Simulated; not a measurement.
# CH4, PBE: a self-consistent calculation at fixed positions

Program: an electronic-structure code (development build), plane waves with its own PAW datasets. The system is an isolated atom, molecule or cluster in a periodic box.

## Input

Lengths are in Å, energies in eV and positions fractional. Keys for the starting density, mixing and convergence are left out.

```yaml
crystal:
  lattice:
    - [13.04339, 0.0, 0.0]
    - [0.0, 13.132452, 0.0]
    - [0.0, 0.0, 13.013742]
  atoms:
    - { symbol: C, position: [0.495253603, 0.493013583, 0.518175769] }
    - { symbol: H, position: [0.437929185, 0.434959231, 0.533972299] }
    - { symbol: H, position: [0.511526209, 0.49299723, 0.438926864] }
    - { symbol: H, position: [0.465525935, 0.565040769, 0.539804803] }
    - { symbol: H, position: [0.562070815, 0.476011986, 0.561073136] }
kpoints:
  mp_grid: { grid: [1, 1, 1], shift: [0.0, 0.0, 0.0] }
magnetization:
  spin_polarized: false
scf:
  occupations: { method: gaussian, width: 0.0442 }
  lower_state_search: "off"
hamiltonian:
  pseudopotentials: { kind: paw }
  xc: pbe
basis:
  ecutwfc: 420
```

## Result

- Free energy: -315.6306 eV per cell, -63.1261 eV per atom (its zero depends on the PAW datasets)
- Energy extrapolated to zero smearing: -315.6306 eV per cell
- Valence electrons: 8
- k-points at the start of the run: 1
- Spin: not polarised

Electrons near each atom are the smooth valence density's integral over a sphere (radii in Å: C 1.06, H 0.66). The spheres may overlap, only waves up to 11 Å⁻¹ are summed, and the values aren't ionic charges.

| Atom | Electrons |
|---|---|
| C 1 | 4.71 |
| H 2 | 0.87 |
| H 3 | 0.92 |
| H 4 | 0.91 |
| H 5 | 0.91 |

Long-wave Fourier components of the smooth valence density, as its integral over the cell times exp(-iG·r), in electrons:

| h k l | d, Å | Re | Im |
|---|---|---|---|
| 0 1 0 | 13.133 | -7.63 | -0.36 |
| 1 0 0 | 13.043 | -7.63 | -0.26 |
| 0 0 1 | 13.014 | -7.58 | 0.89 |
| 1 1 0 | 9.254 | 7.27 | 0.54 |
| 1 -1 0 | 9.254 | 7.29 | -0.11 |
| 0 1 1 | 9.244 | 7.27 | -0.49 |
| 0 1 -1 | 9.244 | 7.19 | 1.17 |
| 1 0 1 | 9.213 | 7.27 | -0.56 |
| 1 0 -1 | 9.213 | 7.20 | 1.09 |
| 1 1 1 | 7.542 | -6.94 | 0.25 |
| 1 1 -1 | 7.542 | -6.83 | -1.30 |
| 1 -1 1 | 7.542 | -6.91 | 0.85 |
| 1 -1 -1 | 7.542 | -6.93 | -0.68 |
| 0 2 0 | 6.566 | 6.62 | 0.66 |

This state isn't known to be the ground state.
